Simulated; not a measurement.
# Sb2Tm2, PBE: a self-consistent calculation at fixed positions

Program: an electronic-structure code (development build), plane waves with its own PAW datasets. The cell matches entry 1539392 of the Crystallography Open Database, at 1.024 times its volume per atom.

## Input

Lengths are in Å, energies in eV and positions fractional. Keys for the starting density, mixing and convergence are left out.

```yaml
crystal:
  lattice:
    - [3.07713571, 3.07713571, 6.15427141]
    - [-3.07713571, 3.07713571, 0.0]
    - [3.07713571, 3.07713571, 0.0]
  atoms:
    - { symbol: Sb, position: [0.0, 0.0, 0.0] }
    - { symbol: Sb, position: [0.5, 0.5, 0.0] }
    - { symbol: Tm, position: [0.0, 0.5, 0.5], spin: 2.0 }
    - { symbol: Tm, position: [0.5, 0.0, 0.5], spin: 2.0 }
kpoints:
  mp_grid: { grid: [3, 4, 5], shift: [0.0, 0.0, 0.0] }
magnetization:
  spin_polarized: true
scf:
  occupations: { method: fermi_dirac }
hamiltonian:
  pseudopotentials: { kind: paw }
  xc: pbe
basis:
  ecutwfc: 420
```

## Result

- Free energy: -38795.9650 eV per cell, -9698.9913 eV per atom (its zero depends on the PAW datasets)
- Energy extrapolated to zero smearing: -38795.7381 eV per cell
- Valence electrons: 76
- k-points at the start of the run: 31 (the crystal's symmetry wasn't imposed)
- Spin: collinear
- Total spin moment of the cell: about 3.0 μB

Electrons near each atom are the smooth valence density's integral over a sphere (radii in Å: Sb 1.40, Tm 1.40). The spheres may overlap, only waves up to 11 Å⁻¹ are summed, and the values aren't ionic charges. The spin moments are the program's own, from other spheres that don't overlap.

| Atom | Electrons | Spin moment, μB |
|---|---|---|
| Sb 1 | 13.31 | 0.02 |
| Sb 2 | 13.31 | 0.01 |
| Tm 3 | 20.86 | 1.48 |
| Tm 4 | 20.86 | 1.48 |

Long-wave Fourier components of the smooth valence density, as its integral over the cell times exp(-iG·r), in electrons:

| h k l | d, Å | Re | Im |
|---|---|---|---|
| 0 0 1 | 3.553 | -13.9 | 0.00 |
| 1 1 0 | 3.553 | -13.9 | 0.00 |
| 1 -1 0 | 3.553 | -13.9 | 0.00 |
| 2 0 1 | 3.553 | -14.0 | 0.00 |
| 1 1 1 | 3.077 | 50.0 | 0.00 |
| 1 -1 1 | 3.077 | 50.0 | 0.00 |
| 2 0 0 | 3.077 | 50.0 | 0.00 |
| 0 2 0 | 2.176 | 37.9 | 0.00 |
| 2 0 2 | 2.176 | 37.9 | 0.00 |
| 1 1 -1 | 2.176 | 37.9 | 0.00 |
| 1 -1 -1 | 2.176 | 37.9 | 0.00 |
| 3 1 1 | 2.176 | 37.9 | 0.00 |
| 3 -1 1 | 2.176 | 37.9 | 0.00 |
| 0 2 1 | 1.856 | -11.0 | 0.00 |

This state isn't known to be the ground state. An open f shell has many self-consistent states, and a run often ends in a higher one.
